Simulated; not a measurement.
# SnF2N2H4, PBE: a self-consistent calculation at fixed positions

Program: an electronic-structure code (development build), plane waves with its own PAW datasets. The cell is strained, with displaced atoms. It was generated, and needn't be a real material.

## Input

Lengths are in Å, energies in eV and positions fractional. Keys for the starting density, mixing and convergence are left out.

```yaml
crystal:
  lattice:
    - [-0.048705, 3.246192, 0.043127]
    - [5.18799, -1.703252, -0.037421]
    - [1.33285, -0.084884, -4.784551]
  atoms:
    - { symbol: Sn, position: [0.006541, 0.998191, 0.988423] }
    - { symbol: F, position: [0.872344, 0.76006, 0.753785] }
    - { symbol: F, position: [0.119014, 0.23601, 0.235556] }
    - { symbol: "N", position: [0.593124, 0.195705, 0.77175] }
    - { symbol: "N", position: [0.393564, 0.788647, 0.224649] }
    - { symbol: H, position: [0.612747, 0.22277, 0.568042] }
    - { symbol: H, position: [0.376861, 0.77516, 0.442855] }
    - { symbol: H, position: [0.687194, 0.400284, 0.767675] }
    - { symbol: H, position: [0.289035, 0.585417, 0.235095] }
kpoints:
  mp_grid: { grid: [6, 4, 4], shift: [0.0, 0.5, 0.0] }
magnetization:
  spin_polarized: false
scf:
  occupations: { method: fermi_dirac }
  lower_state_search: "off"
hamiltonian:
  pseudopotentials: { kind: paw }
  xc: pbe
basis:
  ecutwfc: 420
```

## Result

- Free energy: -8474.8089 eV per cell, -941.6454 eV per atom (its zero depends on the PAW datasets)
- Energy extrapolated to zero smearing: -8474.8089 eV per cell
- Valence electrons: 42
- k-points at the start of the run: 48
- Spin: not polarised

Electrons near each atom are the smooth valence density's integral over a sphere (radii in Å: Sn 1.40, F 0.96, N 1.02, H 0.66). The spheres may overlap, only waves up to 11 Å⁻¹ are summed, and the values aren't ionic charges.

| Atom | Electrons |
|---|---|
| Sn 1 | 13.07 |
| F 2 | 6.77 |
| F 3 | 6.75 |
| N 4 | 5.47 |
| N 5 | 5.35 |
| H 6 | 1.02 |
| H 7 | 0.86 |
| H 8 | 0.89 |
| H 9 | 0.92 |

Long-wave Fourier components of the smooth valence density, as its integral over the cell times exp(-iG·r), in electrons:

| h k l | d, Å | Re | Im |
|---|---|---|---|
| 0 1 0 | 4.969 | 13.5 | 0.22 |
| 0 0 1 | 4.779 | 11.5 | 0.82 |
| 0 1 1 | 4.033 | 6.76 | 0.78 |
| 1 -1 0 | 3.104 | 9.81 | -0.31 |
| 1 0 0 | 3.064 | 9.24 | -0.40 |
| 0 1 -1 | 3.056 | 11.5 | -1.05 |
| 1 -1 -1 | 2.745 | -4.22 | -0.71 |
| 1 0 1 | 2.651 | -4.40 | -0.49 |
| 1 0 -1 | 2.514 | 18.6 | -0.60 |
| 0 2 1 | 2.499 | 7.51 | 0.72 |
| 0 2 0 | 2.485 | -8.26 | -0.56 |
| 1 -1 1 | 2.482 | 18.2 | 0.48 |
| 0 1 2 | 2.425 | 5.13 | 0.99 |
| 0 0 2 | 2.390 | -8.54 | 0.18 |

This state isn't known to be the ground state.
